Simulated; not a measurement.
# Co4Rh4As4, r2SCAN: a self-consistent calculation at fixed positions

Program: an electronic-structure code (development build), plane waves with its own PAW datasets. The cell is disordered. It was generated, and needn't be a real material.

## Input

Lengths are in Å, energies in eV and positions fractional. Keys for the starting density, mixing and convergence are left out.

```yaml
crystal:
  lattice:
    - [5.183229, -0.414815, 0.731029]
    - [0.273714, 5.895162, -0.212265]
    - [-0.555032, 0.932305, 5.384633]
  atoms:
    - { symbol: Co, position: [0.311881, 0.13924, 0.972402] }
    - { symbol: Co, position: [0.302441, 0.736006, 0.655711] }
    - { symbol: Co, position: [0.354284, 0.786498, 0.21929] }
    - { symbol: Co, position: [0.073713, 0.467956, 0.36922] }
    - { symbol: Rh, position: [0.804162, 0.750715, 0.079617] }
    - { symbol: Rh, position: [0.722431, 0.568897, 0.63419] }
    - { symbol: Rh, position: [0.518707, 0.405976, 0.231418] }
    - { symbol: Rh, position: [0.766232, 0.052337, 0.371065] }
    - { symbol: As, position: [0.083779, 0.470227, 0.941936] }
    - { symbol: As, position: [0.744154, 0.219926, 0.925886] }
    - { symbol: As, position: [0.999731, 0.990762, 0.743277] }
    - { symbol: As, position: [0.232226, 0.099386, 0.399739] }
kpoints:
  mp_grid: { grid: [4, 3, 4], shift: [0.5, 0.5, 0.5] }
magnetization:
  spin_polarized: false
scf:
  occupations: { method: fermi_dirac }
  lower_state_search: "off"
hamiltonian:
  pseudopotentials: { kind: paw }
  xc: r2scan
basis:
  ecutwfc: 500
```

## Result

- Free energy: -65638.7593 eV per cell, -5469.8966 eV per atom (its zero depends on the PAW datasets)
- Energy extrapolated to zero smearing: -65638.5065 eV per cell
- Valence electrons: 196
- k-points at the start of the run: 24
- Spin: not polarised

Electrons near each atom are the smooth valence density's integral over a sphere (radii in Å: Co 1.39, Rh 1.40, As 1.40). The spheres may overlap, only waves up to 11 Å⁻¹ are summed, and the values aren't ionic charges.

| Atom | Electrons |
|---|---|
| Co 1 | 17.19 |
| Co 2 | 16.88 |
| Co 3 | 16.97 |
| Co 4 | 16.94 |
| Rh 5 | 16.56 |
| Rh 6 | 16.32 |
| Rh 7 | 16.69 |
| Rh 8 | 16.49 |
| As 9 | 14.66 |
| As 10 | 14.79 |
| As 11 | 14.95 |
| As 12 | 14.83 |

Long-wave Fourier components of the smooth valence density, as its integral over the cell times exp(-iG·r), in electrons:

| h k l | d, Å | Re | Im |
|---|---|---|---|
| 0 1 0 | 5.851 | -1.46 | 1.24 |
| 0 0 1 | 5.444 | 6.44 | -16.3 |
| 1 0 0 | 5.245 | 8.02 | -9.89 |
| 0 1 1 | 4.274 | -4.45 | -7.74 |
| 1 -1 0 | 3.989 | -4.75 | -2.84 |
| 1 0 1 | 3.832 | -7.77 | 20.9 |
| 1 1 0 | 3.827 | 3.19 | -8.33 |
| 0 1 -1 | 3.749 | 6.15 | -14.4 |
| 1 0 -1 | 3.725 | 2.36 | -11.8 |
| 1 -1 -1 | 3.326 | -5.11 | -12.5 |
| 1 1 1 | 3.300 | -5.05 | 24.2 |
| 1 -1 1 | 3.119 | 9.92 | -7.90 |
| 1 1 -1 | 2.985 | -23.9 | -3.31 |
| 0 2 0 | 2.925 | 7.28 | -16.9 |

This state isn't known to be the ground state.
